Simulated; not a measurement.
# Pd2Mn2C6Al4Zr3, PBE: a self-consistent calculation at fixed positions

Program: an electronic-structure code (development build), plane waves with its own PAW datasets. The cell is a stack of two films. It was generated, and needn't be a real material.

## Input

Lengths are in Å, energies in eV and positions fractional. Keys for the starting density, mixing and convergence are left out.

```yaml
crystal:
  lattice:
    - [3.089252, -0.008114, 0.010053]
    - [0.8545, -2.869181, -0.014771]
    - [0.078653, 0.148002, 24.389793]
  atoms:
    - { symbol: Pd, position: [0.517204, 0.710811, 0.076983] }
    - { symbol: Pd, position: [0.510743, 0.712059, 0.178122] }
    - { symbol: Mn, position: [0.990756, 0.218799, 0.024017] }
    - { symbol: Mn, position: [0.018997, 0.200475, 0.126241] }
    - { symbol: C, position: [0.849807, 0.404058, 0.57013] }
    - { symbol: Al, position: [0.518245, 0.067319, 0.265908] }
    - { symbol: C, position: [0.174265, 0.742952, 0.693964] }
    - { symbol: Zr, position: [0.849298, 0.401405, 0.377782] }
    - { symbol: C, position: [0.182286, 0.74241, 0.307516] }
    - { symbol: Al, position: [0.17327, 0.740413, 0.835715] }
    - { symbol: C, position: [0.499824, 0.08937, 0.436215] }
    - { symbol: C, position: [0.192682, 0.731887, 0.951522] }
    - { symbol: Al, position: [0.845878, 0.404872, 0.740181] }
    - { symbol: C, position: [0.849992, 0.415385, 0.830442] }
    - { symbol: Al, position: [0.856379, 0.409603, 0.931325] }
    - { symbol: Zr, position: [0.185418, 0.751242, 0.504206] }
    - { symbol: Zr, position: [0.514567, 0.067781, 0.631914] }
kpoints:
  mp_grid: { grid: [6, 6, 1], shift: [0.0, 0.5, 0.5] }
magnetization:
  spin_polarized: false
scf:
  occupations: { method: fermi_dirac }
  lower_state_search: "off"
hamiltonian:
  pseudopotentials: { kind: paw }
  xc: pbe
basis:
  ecutwfc: 420
```

## Result

- Free energy: -37941.0474 eV per cell, -2231.8263 eV per atom (its zero depends on the PAW datasets)
- Energy extrapolated to zero smearing: -37940.8508 eV per cell
- Valence electrons: 138
- k-points at the start of the run: 18
- Spin: not polarised

Electrons near each atom are the smooth valence density's integral over a sphere (radii in Å: Pd 1.40, Mn 1.40, C 1.06, Al 1.40, Zr 1.40). The spheres may overlap, only waves up to 11 Å⁻¹ are summed, and the values aren't ionic charges.

| Atom | Electrons |
|---|---|
| Pd 1 | 18.27 |
| Pd 2 | 17.81 |
| Mn 3 | 15.06 |
| Mn 4 | 15.80 |
| C 5 | 3.69 |
| Al 6 | 2.58 |
| C 7 | 3.82 |
| Zr 8 | 10.22 |
| C 9 | 3.77 |
| Al 10 | 3.48 |
| C 11 | 3.74 |
| C 12 | 3.94 |
| Al 13 | 2.41 |
| C 14 | 4.16 |
| Al 15 | 3.26 |
| Zr 16 | 10.15 |
| Zr 17 | 10.27 |

Long-wave Fourier components of the smooth valence density, as its integral over the cell times exp(-iG·r), in electrons:

| h k l | d, Å | Re | Im |
|---|---|---|---|
| 0 0 1 | 24.388 | 19.8 | -27.9 |
| 0 0 2 | 12.194 | 19.2 | -37.6 |
| 0 0 3 | 8.129 | -4.73 | -24.5 |
| 0 0 4 | 6.097 | -19.3 | -5.13 |
| 0 0 5 | 4.878 | 1.33 | -0.03 |
| 0 0 6 | 4.065 | 15.0 | -3.41 |
| 0 0 7 | 3.484 | -6.56 | -3.46 |
| 0 0 8 | 3.049 | -0.76 | -7.13 |
| 1 0 0 | 2.958 | 1.46 | -1.01 |
| 1 0 1 | 2.940 | 5.04 | 5.95 |
| 1 0 -1 | 2.933 | 2.23 | -3.00 |
| 1 0 2 | 2.881 | 8.21 | 10.3 |
| 1 0 -2 | 2.869 | 13.3 | -15.5 |
| 0 1 0 | 2.867 | -2.61 | 5.36 |

This state isn't known to be the ground state.
